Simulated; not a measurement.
# YbMn2Sb2, PBE: a self-consistent calculation at fixed positions

Program: an electronic-structure code (development build), plane waves with its own PAW datasets. The cell is strained, with displaced atoms. It was generated, and needn't be a real material.

## Input

Lengths are in Å, energies in eV and positions fractional. Keys for the starting density, mixing and convergence are left out.

```yaml
crystal:
  lattice:
    - [4.471373, -0.001464, 0.048033]
    - [-2.236954, 3.974086, 0.016569]
    - [0.079018, 0.077095, 7.323381]
  atoms:
    - { symbol: Yb, position: [0.007491, 0.998322, 0.00418], spin: 0.0 }
    - { symbol: Mn, position: [0.332656, 0.652026, 0.617413], spin: 1.43 }
    - { symbol: Mn, position: [0.662846, 0.340418, 0.377274], spin: -1.43 }
    - { symbol: Sb, position: [0.330718, 0.661667, 0.266694], spin: 0.6 }
    - { symbol: Sb, position: [0.658739, 0.335747, 0.740054], spin: 0.6 }
kpoints:
  mp_grid: { grid: [5, 5, 3], shift: [0.0, 0.5, 0.0] }
magnetization:
  spin_polarized: true
scf:
  occupations: { method: fermi_dirac }
  lower_state_search: "off"
hamiltonian:
  pseudopotentials: { kind: paw }
  xc: pbe
basis:
  ecutwfc: 420
```

## Result

- Free energy: -34562.9374 eV per cell, -6912.5875 eV per atom (its zero depends on the PAW datasets)
- Valence electrons: 84
- Spin: collinear
- Total spin moment of the cell: about 0.0 μB

Electrons near each atom are the smooth valence density's integral over a sphere (radii in Å: Yb 1.40, Mn 1.40, Sb 1.40). The spheres may overlap, only waves up to 11 Å⁻¹ are summed, and the values aren't ionic charges. The spin moments are the program's own, from other spheres that don't overlap.

| Atom | Electrons | Spin moment, μB |
|---|---|---|
| Yb 1 | 21.96 | -0.01 |
| Mn 2 | 14.13 | 3.71 |
| Mn 3 | 14.11 | -3.76 |
| Sb 4 | 13.34 | 0.00 |
| Sb 5 | 13.30 | 0.00 |

Long-wave Fourier components of the smooth valence density, as its integral over the cell times exp(-iG·r), in electrons:

| h k l | d, Å | Re | Im |
|---|---|---|---|
| 0 0 1 | 7.321 | -0.47 | -0.87 |
| 0 1 0 | 3.973 | -5.79 | -0.21 |
| 1 -1 0 | 3.898 | -1.51 | -1.23 |
| 1 0 0 | 3.895 | -4.41 | -1.42 |
| 0 0 2 | 3.660 | -0.72 | -0.05 |
| 0 1 1 | 3.522 | 32.2 | -0.66 |
| 1 0 1 | 3.480 | 23.0 | -0.83 |
| 0 1 -1 | 3.462 | 23.4 | 0.33 |
| 1 -1 1 | 3.453 | 29.1 | -1.46 |
| 1 -1 -1 | 3.428 | 21.7 | -1.88 |
| 1 0 -1 | 3.398 | 30.2 | 0.60 |
| 0 1 2 | 2.720 | 36.9 | 0.02 |
| 1 0 2 | 2.707 | 8.71 | -2.46 |
| 1 -1 2 | 2.680 | 37.0 | -1.38 |

This state isn't known to be the ground state.
